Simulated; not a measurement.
# O2FeLi, a composed functional: a self-consistent calculation at fixed positions

Program: an electronic-structure code (development build), plane waves with its own PAW datasets. The cell is a known structure type with other elements put in, at an estimated volume. It was generated, and needn't be a real material.

## Input

Lengths are in Å, energies in eV and positions fractional. Keys for the starting density, mixing and convergence are left out.

```yaml
crystal:
  lattice:
    - [1.415227, 2.451239, 0.0]
    - [-1.415227, 2.451239, 0.0]
    - [0.0, -1.63416, 4.71005]
  atoms:
    - { symbol: O, position: [0.2268, 0.2268, 0.6804], spin: 0.0 }
    - { symbol: O, position: [0.7732, 0.7732, 0.3196], spin: 0.0 }
    - { symbol: Fe, position: [0.0, 0.0, 0.0], spin: 4.0 }
    - { symbol: Li, position: [0.5, 0.5, 0.5], spin: 0.0 }
kpoints:
  mp_grid: { grid: [5, 5, 2], shift: [0, 0, 0] }
magnetization:
  spin_polarized: true
scf:
  occupations: { method: fermi_dirac, width: 0.0187 }
hamiltonian:
  pseudopotentials: { kind: paw }
  xc: { preset: r2scan0, exx: 0.201 }
basis:
  ecutwfc: 500
```

## Result

The hybrid ran on the mesh above. Its free energy and density were then corrected to a 7×7×4 mesh, by adding the change that an r2SCAN run showed between the two meshes.

- Free energy: -5825.5973 eV per cell, -1456.3993 eV per atom (its zero depends on the PAW datasets)
- Valence electrons: 31
- k-points at the start of the run: 18
- Spin: collinear
- Total spin moment of the cell: about 5.1 μB

Electrons near each atom are the smooth valence density's integral over a sphere (radii in Å: O 0.95, Fe 1.40, Li 1.40). The spheres may overlap, only waves up to 11 Å⁻¹ are summed, and the values aren't ionic charges. The spin moments are the program's own, from other spheres that don't overlap.

| Atom | Electrons | Spin moment, μB |
|---|---|---|
| O 1 | 5.68 | 0.45 |
| O 2 | 5.68 | 0.45 |
| Fe 3 | 15.12 | 3.99 |
| Li 4 | 5.65 | 0.01 |

Long-wave Fourier components of the smooth valence density, as its integral over the cell times exp(-iG·r), in electrons:

| h k l | d, Å | Re | Im |
|---|---|---|---|
| 0 0 1 | 4.710 | 6.44 | 0.00 |
| 0 1 0 | 2.415 | 9.11 | 0.00 |
| 1 1 -1 | 2.415 | 9.11 | 0.00 |
| 1 0 0 | 2.415 | 9.11 | 0.00 |
| 0 0 2 | 2.355 | 6.42 | 0.00 |
| 0 1 -1 | 2.316 | 4.16 | 0.00 |
| 1 0 -1 | 2.316 | 4.16 | 0.00 |
| 1 1 0 | 2.316 | 4.17 | 0.00 |
| 1 1 -2 | 2.014 | 15.1 | 0.00 |
| 0 1 1 | 2.014 | 15.1 | 0.00 |
| 1 0 1 | 2.014 | 15.1 | 0.00 |
| 0 1 -2 | 1.852 | 9.86 | 0.00 |
| 1 0 -2 | 1.852 | 9.86 | 0.00 |
| 1 1 1 | 1.852 | 9.86 | 0.00 |

This state isn't known to be the ground state. A hybrid can settle in a wrong state on a partly filled d or f shell, so these values are doubtful.
